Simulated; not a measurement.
# O6Na4K2B2, PBEsol: a self-consistent calculation at fixed positions

Program: an electronic-structure code (development build), plane waves with its own PAW datasets. The cell is strained, with displaced atoms. It was generated, and needn't be a real material.

## Input

Lengths are in Å, energies in eV and positions fractional. Keys for the starting density, mixing and convergence are left out.

```yaml
crystal:
  lattice:
    - [6.01016, 0.096485, 0.068192]
    - [0.089503, 5.495106, 0.014095]
    - [0.062873, 0.01401, 5.664067]
  atoms:
    - { symbol: O, position: [0.261694, 0.755484, 0.052299] }
    - { symbol: O, position: [0.742521, 0.252874, 0.969281] }
    - { symbol: Na, position: [0.482952, 0.762595, 0.357297] }
    - { symbol: Na, position: [0.023886, 0.746354, 0.374318] }
    - { symbol: Na, position: [0.983091, 0.238137, 0.630857] }
    - { symbol: Na, position: [0.524763, 0.255374, 0.637299] }
    - { symbol: O, position: [0.251028, 0.969629, 0.651202] }
    - { symbol: O, position: [0.252671, 0.549559, 0.649535] }
    - { symbol: O, position: [0.744042, 0.042222, 0.341816] }
    - { symbol: O, position: [0.756585, 0.454576, 0.331949] }
    - { symbol: K, position: [0.749152, 0.753622, 0.916231] }
    - { symbol: K, position: [0.256921, 0.260825, 0.071141] }
    - { symbol: B, position: [0.256893, 0.730354, 0.794714] }
    - { symbol: B, position: [0.746262, 0.258387, 0.201879] }
kpoints:
  mp_grid: { grid: [3, 4, 3], shift: [0.5, 0.0, 0.0] }
magnetization:
  spin_polarized: false
scf:
  occupations: { method: fermi_dirac, width: 0.0922 }
  lower_state_search: "off"
hamiltonian:
  pseudopotentials: { kind: paw }
  xc: pbesol
basis:
  ecutwfc: 420
```

## Result

- Free energy: -12617.4773 eV per cell, -901.2484 eV per atom (its zero depends on the PAW datasets)
- Energy extrapolated to zero smearing: -12617.4773 eV per cell
- Valence electrons: 96
- k-points at the start of the run: 19
- Spin: not polarised

Electrons near each atom are the smooth valence density's integral over a sphere (radii in Å: O 0.95, Na 1.40, K 1.40, B 1.15). The spheres may overlap, only waves up to 11 Å⁻¹ are summed, and the values aren't ionic charges.

| Atom | Electrons |
|---|---|
| O 1 | 5.74 |
| O 2 | 5.88 |
| Na 3 | 8.57 |
| Na 4 | 8.50 |
| Na 5 | 8.51 |
| Na 6 | 8.51 |
| O 7 | 5.72 |
| O 8 | 5.92 |
| O 9 | 5.81 |
| O 10 | 5.90 |
| K 11 | 7.87 |
| K 12 | 7.87 |
| B 13 | 4.89 |
| B 14 | 5.79 |

Long-wave Fourier components of the smooth valence density, as its integral over the cell times exp(-iG·r), in electrons:

| h k l | d, Å | Re | Im |
|---|---|---|---|
| 1 0 0 | 6.007 | -1.34 | 0.08 |
| 0 0 1 | 5.663 | -8.71 | -0.77 |
| 0 1 0 | 5.493 | 0.49 | -0.28 |
| 1 0 1 | 4.167 | 8.05 | 1.12 |
| 1 1 0 | 4.120 | 10.6 | 0.20 |
| 1 0 -1 | 4.075 | -11.3 | 0.29 |
| 1 -1 0 | 3.990 | -11.1 | 0.25 |
| 0 1 1 | 3.952 | 10.2 | -0.20 |
| 0 1 -1 | 3.934 | -12.5 | -0.76 |
| 1 1 1 | 3.362 | -5.49 | -0.04 |
| 1 1 -1 | 3.303 | -3.85 | -0.34 |
| 1 -1 1 | 3.280 | 5.32 | 2.99 |
| 1 -1 -1 | 3.244 | 4.39 | -2.48 |
| 2 0 0 | 3.003 | -14.2 | -0.27 |

This state isn't known to be the ground state.
